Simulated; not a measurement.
# P2Ir3, a composed functional: a self-consistent calculation at fixed positions

Program: an electronic-structure code (development build), plane waves with its own PAW datasets. The cell is a known structure type with other elements put in, then strained and with its atoms displaced. It was generated, and needn't be a real material.

## Input

Lengths are in Å, energies in eV and positions fractional. Keys for the starting density, mixing and convergence are left out.

```yaml
crystal:
  lattice:
    - [-0.075592, 3.634265, 0.040677]
    - [3.770718, -0.075592, 0.008074]
    - [1.8347, 1.714538, -5.743187]
  atoms:
    - { symbol: P, position: [0.389082, 0.371466, 0.251218], spin: 0.0 }
    - { symbol: P, position: [0.605934, 0.66407, 0.712857], spin: 0.0 }
    - { symbol: Ir, position: [0.84062, 0.306748, 0.48726], spin: 1.0 }
    - { symbol: Ir, position: [0.296139, 0.726962, 0.510465], spin: 1.0 }
    - { symbol: Ir, position: [0.001341, 0.959117, 0.001642], spin: 1.0 }
kpoints:
  mp_grid: { grid: [5, 5, 3], shift: [0, 0, 0] }
magnetization:
  spin_polarized: true
scf:
  occupations: { method: fermi_dirac }
hamiltonian:
  pseudopotentials: { kind: paw }
  xc:
    exchange: pbe
    correlation: pbe
    exx: { coeff: 0.245, omega: 0.151 }
basis:
  ecutwfc: 420
```

## Result

- Free energy: -37317.4772 eV per cell, -7463.4954 eV per atom (its zero depends on the PAW datasets)
- Energy extrapolated to zero smearing: -37317.4572 eV per cell
- Valence electrons: 61
- k-points at the start of the run: 38
- Spin: collinear
- Total spin moment of the cell: about 1.0 μB

Electrons near each atom are the smooth valence density's integral over a sphere (radii in Å: P 1.39, Ir 1.40). The spheres may overlap, only waves up to 11 Å⁻¹ are summed, and the values aren't ionic charges. The spin moments are the program's own, from other spheres that don't overlap.

| Atom | Electrons | Spin moment, μB |
|---|---|---|
| P 1 | 5.26 | 0.03 |
| P 2 | 6.29 | 0.03 |
| Ir 3 | 16.88 | 0.02 |
| Ir 4 | 17.12 | -0.01 |
| Ir 5 | 15.49 | 0.91 |

Long-wave Fourier components of the smooth valence density, as its integral over the cell times exp(-iG·r), in electrons:

| h k l | d, Å | Re | Im |
|---|---|---|---|
| 0 0 1 | 5.766 | -15.3 | -0.45 |
| 0 1 0 | 3.587 | 2.55 | 3.91 |
| 0 1 1 | 3.577 | 11.8 | 2.38 |
| 1 0 0 | 3.486 | 10.6 | -1.46 |
| 1 0 1 | 3.442 | 7.56 | 0.09 |
| 0 0 2 | 2.883 | 25.6 | -0.68 |
| 0 1 -1 | 2.698 | 16.6 | 1.24 |
| 0 1 2 | 2.684 | 8.81 | 2.51 |
| 1 0 -1 | 2.670 | 7.31 | 1.50 |
| 1 -1 0 | 2.670 | -5.69 | 3.70 |
| 1 0 2 | 2.611 | 10.5 | 0.35 |
| 1 1 1 | 2.563 | -3.34 | 10.2 |
| 1 -1 -1 | 2.435 | 22.5 | -7.17 |
| 1 -1 1 | 2.411 | 21.2 | -7.15 |

This state isn't known to be the ground state.
